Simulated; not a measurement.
# Cl12Ir4, PBE: a self-consistent calculation at fixed positions

Program: an electronic-structure code (development build), plane waves with its own PAW datasets. The cell is a slab in vacuum. It was generated, and needn't be a real material.

## Input

Lengths are in Å, energies in eV and positions fractional. Keys for the starting density, mixing and convergence are left out.

```yaml
crystal:
  lattice:
    - [13.495715, 0.0, 0.0]
    - [-0.076825, 6.057079, 0.0]
    - [0.0, 0.0, 18.25686149]
  atoms:
    - { symbol: Cl, position: [0.043245, 0.218527, 0.41150599] }
    - { symbol: Cl, position: [0.923143, 0.583046, 0.51859309] }
    - { symbol: Cl, position: [0.389263, 0.940976, 0.41144671] }
    - { symbol: Cl, position: [0.248936, 0.230268, 0.53238531] }
    - { symbol: Cl, position: [0.693922, 0.427193, 0.58861797] }
    - { symbol: Cl, position: [0.8152, 0.08109, 0.47978058] }
    - { symbol: Cl, position: [0.338926, 0.723183, 0.59123804] }
    - { symbol: Cl, position: [0.47851, 0.421076, 0.45965345] }
    - { symbol: Ir, position: [0.981405, 0.904631, 0.45971273] }
    - { symbol: Ir, position: [0.187657, 0.881859, 0.58183572] }
    - { symbol: Ir, position: [0.750887, 0.734306, 0.53106551] }
    - { symbol: Ir, position: [0.54629, 0.737922, 0.41033912] }
    - { symbol: Cl, position: [0.02163, 0.039369, 0.58693437] }
    - { symbol: Cl, position: [0.151213, 0.746418, 0.47980416] }
    - { symbol: Cl, position: [0.707286, 0.603501, 0.40876197] }
    - { symbol: Cl, position: [0.585174, 0.886141, 0.52654558] }
kpoints:
  mp_grid: { grid: [2, 3, 1], shift: [0.0, 0.5, 0.0] }
magnetization:
  spin_polarized: false
scf:
  occupations: { method: fermi_dirac }
hamiltonian:
  pseudopotentials: { kind: paw }
  xc: pbe
basis:
  ecutwfc: 420
efield:
  axis: 3
  dipole_correction: true
```

## Result

- Free energy: -60693.8612 eV per cell, -3793.3663 eV per atom (its zero depends on the PAW datasets)
- Energy extrapolated to zero smearing: -60693.6204 eV per cell
- Valence electrons: 152
- k-points at the start of the run: 4
- Spin: not polarised

Electrons near each atom are the smooth valence density's integral over a sphere (radii in Å: Cl 1.28, Ir 1.40). The spheres may overlap, only waves up to 11 Å⁻¹ are summed, and the values aren't ionic charges.

| Atom | Electrons |
|---|---|
| Cl 1 | 6.24 |
| Cl 2 | 6.21 |
| Cl 3 | 6.09 |
| Cl 4 | 6.07 |
| Cl 5 | 6.22 |
| Cl 6 | 6.16 |
| Cl 7 | 6.19 |
| Cl 8 | 6.14 |
| Ir 9 | 15.77 |
| Ir 10 | 15.98 |
| Ir 11 | 15.77 |
| Ir 12 | 15.74 |
| Cl 13 | 6.15 |
| Cl 14 | 6.40 |
| Cl 15 | 6.21 |
| Cl 16 | 6.18 |

Long-wave Fourier components of the smooth valence density, as its integral over the cell times exp(-iG·r), in electrons:

| h k l | d, Å | Re | Im |
|---|---|---|---|
| 0 0 1 | 18.257 | -137 | -1.83 |
| 1 0 0 | 13.495 | 7.34 | 7.47 |
| 1 0 1 | 10.852 | -0.73 | 0.05 |
| 1 0 -1 | 10.852 | -16.3 | -16.6 |
| 0 0 2 | 9.128 | 97.1 | 2.67 |
| 1 0 2 | 7.561 | -0.91 | -2.54 |
| 1 0 -2 | 7.561 | 23.6 | 23.1 |
| 2 0 0 | 6.747 | 1.17 | -15.3 |
| 2 0 1 | 6.329 | 1.47 | -7.80 |
| 2 0 -1 | 6.329 | -2.48 | 33.1 |
| 0 0 3 | 6.086 | -48.4 | -2.10 |
| 0 1 0 | 6.057 | 21.4 | 49.5 |
| 0 1 1 | 5.749 | -18.6 | -42.7 |
| 0 1 -1 | 5.749 | -20.4 | -46.6 |

This state isn't known to be the ground state.
